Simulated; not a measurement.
# HgO4H3, r2SCAN: a self-consistent calculation at fixed positions

Program: an electronic-structure code (development build), plane waves with its own PAW datasets. The system is an isolated atom, molecule or cluster in a periodic box.

## Input

Lengths are in Å, energies in eV and positions fractional. Keys for the starting density, mixing and convergence are left out.

```yaml
crystal:
  lattice:
    - [13.455795, 0.0, 0.0]
    - [0.0, 13.455795, 0.0]
    - [0.0, 0.0, 13.455795]
  atoms:
    - { symbol: Hg, position: [0.5, 0.5, 0.5] }
    - { symbol: O, position: [0.568971202, 0.568971202, 0.568971202] }
    - { symbol: O, position: [0.581005798, 0.418994202, 0.418994202] }
    - { symbol: H, position: [0.625296909, 0.374703091, 0.454800588] }
    - { symbol: O, position: [0.418994202, 0.581005798, 0.418994202] }
    - { symbol: H, position: [0.374703091, 0.625296909, 0.454800588] }
    - { symbol: O, position: [0.418994202, 0.418994202, 0.581005798] }
    - { symbol: H, position: [0.428101422, 0.428101422, 0.651996074] }
kpoints:
  mp_grid: { grid: [1, 1, 1], shift: [0.0, 0.0, 0.0] }
magnetization:
  spin_polarized: true
scf:
  occupations: { method: fermi_dirac }
hamiltonian:
  pseudopotentials: { kind: paw }
  xc: r2scan
basis:
  ecutwfc: 500
```

## Result

- Free energy: -16134.8750 eV per cell, -2016.8594 eV per atom (its zero depends on the PAW datasets)
- Energy extrapolated to zero smearing: -16134.8608 eV per cell
- Valence electrons: 47
- k-points at the start of the run: 1 (the crystal's symmetry wasn't imposed)
- Spin: collinear
- Total spin moment of the cell: about -1.0 μB

Electrons near each atom are the smooth valence density's integral over a sphere (radii in Å: Hg 1.40, O 0.95, H 0.66). The spheres may overlap, only waves up to 11 Å⁻¹ are summed, and the values aren't ionic charges. The spin moments are the program's own, from other spheres that don't overlap.

| Atom | Electrons | Spin moment, μB |
|---|---|---|
| Hg 1 | 20.31 | -0.15 |
| O 2 | 5.87 | -0.29 |
| O 3 | 5.86 | 0.07 |
| H 4 | 1.04 | 0.00 |
| O 5 | 5.84 | -0.11 |
| H 6 | 1.04 | 0.00 |
| O 7 | 5.86 | -0.12 |
| H 8 | 1.04 | 0.00 |

Long-wave Fourier components of the smooth valence density, as its integral over the cell times exp(-iG·r), in electrons:

| h k l | d, Å | Re | Im |
|---|---|---|---|
| 0 0 1 | 13.456 | -42.7 | -0.30 |
| 0 1 0 | 13.456 | -42.5 | -0.81 |
| 1 0 0 | 13.456 | -42.5 | -0.77 |
| 0 1 1 | 9.515 | 39.4 | 0.62 |
| 0 1 -1 | 9.515 | 38.1 | 0.44 |
| 1 0 1 | 9.515 | 39.4 | 0.58 |
| 1 0 -1 | 9.515 | 38.1 | 0.41 |
| 1 1 0 | 9.515 | 39.6 | 1.19 |
| 1 -1 0 | 9.515 | 37.7 | -0.03 |
| 1 1 1 | 7.769 | -37.3 | -3.51 |
| 1 1 -1 | 7.769 | -35.2 | 2.07 |
| 1 -1 1 | 7.769 | -34.6 | 2.95 |
| 1 -1 -1 | 7.769 | -34.5 | -2.90 |
| 0 0 2 | 6.728 | 31.5 | 0.65 |

This state isn't known to be the ground state.
